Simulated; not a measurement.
# Os2O7N2F2, r2SCAN: a self-consistent calculation at fixed positions

Program: an electronic-structure code (development build), plane waves with its own PAW datasets. The cell is a slab in vacuum. It was generated, and needn't be a real material.

## Input

Lengths are in Å, energies in eV and positions fractional. Keys for the starting density, mixing and convergence are left out.

```yaml
crystal:
  lattice:
    - [4.724394, 0.0, 0.0]
    - [-0.071129, -7.279703, 0.0]
    - [0.0, 0.0, 20.91969128]
  atoms:
    - { symbol: Os, position: [0.006447, 0.833107, 0.47932325] }
    - { symbol: Os, position: [0.999732, 0.271389, 0.43003156] }
    - { symbol: O, position: [0.513756, 0.872349, 0.51133368] }
    - { symbol: O, position: [0.508925, 0.296187, 0.46494762] }
    - { symbol: O, position: [0.305852, 0.806157, 0.59068736] }
    - { symbol: O, position: [0.718542, 0.483468, 0.51547781] }
    - { symbol: O, position: [0.734819, 0.807668, 0.59368425] }
    - { symbol: O, position: [0.305698, 0.484008, 0.51602485] }
    - { symbol: "N", position: [0.512061, 0.834162, 0.56650248] }
    - { symbol: "N", position: [0.512068, 0.424069, 0.50199062] }
    - { symbol: F, position: [0.742932, 0.00728, 0.40764321] }
    - { symbol: F, position: [0.250183, 0.004229, 0.40631575] }
    - { symbol: O, position: [0.00927, 0.101756, 0.51118176] }
kpoints:
  mp_grid: { grid: [4, 3, 1], shift: [0.0, 0.0, 0.0] }
magnetization:
  spin_polarized: false
scf:
  occupations: { method: fermi_dirac }
  lower_state_search: "off"
hamiltonian:
  pseudopotentials: { kind: paw }
  xc: r2scan
efield:
  axis: 3
  dipole_correction: true
  amplitude: -0.164
basis:
  ecutwfc: 500
```

## Result

- Free energy: -29133.2947 eV per cell, -2241.0227 eV per atom (its zero depends on the PAW datasets)
- Energy extrapolated to zero smearing: -29133.1354 eV per cell
- Valence electrons: 98
- k-points at the start of the run: 7
- Spin: not polarised

Electrons near each atom are the smooth valence density's integral over a sphere (radii in Å: Os 1.40, O 0.95, N 1.02, F 0.96). The spheres may overlap, only waves up to 11 Å⁻¹ are summed, and the values aren't ionic charges.

| Atom | Electrons |
|---|---|
| Os 1 | 14.14 |
| Os 2 | 14.15 |
| O 3 | 6.15 |
| O 4 | 6.10 |
| O 5 | 6.32 |
| O 6 | 6.40 |
| O 7 | 6.05 |
| O 8 | 6.36 |
| N 9 | 7.77 |
| N 10 | 8.22 |
| F 11 | 6.60 |
| F 12 | 6.60 |
| O 13 | 5.47 |

Long-wave Fourier components of the smooth valence density, as its integral over the cell times exp(-iG·r), in electrons:

| h k l | d, Å | Re | Im |
|---|---|---|---|
| 0 0 1 | 20.920 | -90.5 | -7.04 |
| 0 0 2 | 10.460 | 70.4 | 12.2 |
| 0 1 0 | 7.280 | 16.8 | 4.35 |
| 0 0 3 | 6.973 | -44.3 | -14.3 |
| 0 1 1 | 6.875 | -26.8 | -8.45 |
| 0 1 -1 | 6.875 | -0.73 | 1.21 |
| 0 1 2 | 5.975 | 27.8 | 9.83 |
| 0 1 -2 | 5.975 | -16.3 | -6.19 |
| 0 0 4 | 5.230 | 19.9 | 13.1 |
| 0 1 3 | 5.036 | -20.5 | -8.47 |
| 0 1 -3 | 5.036 | 28.7 | 8.68 |
| 1 0 0 | 4.724 | 6.19 | 1.09 |
| 1 0 1 | 4.608 | -6.13 | -9.38 |
| 1 0 -1 | 4.608 | -5.27 | 7.42 |

This state isn't known to be the ground state.
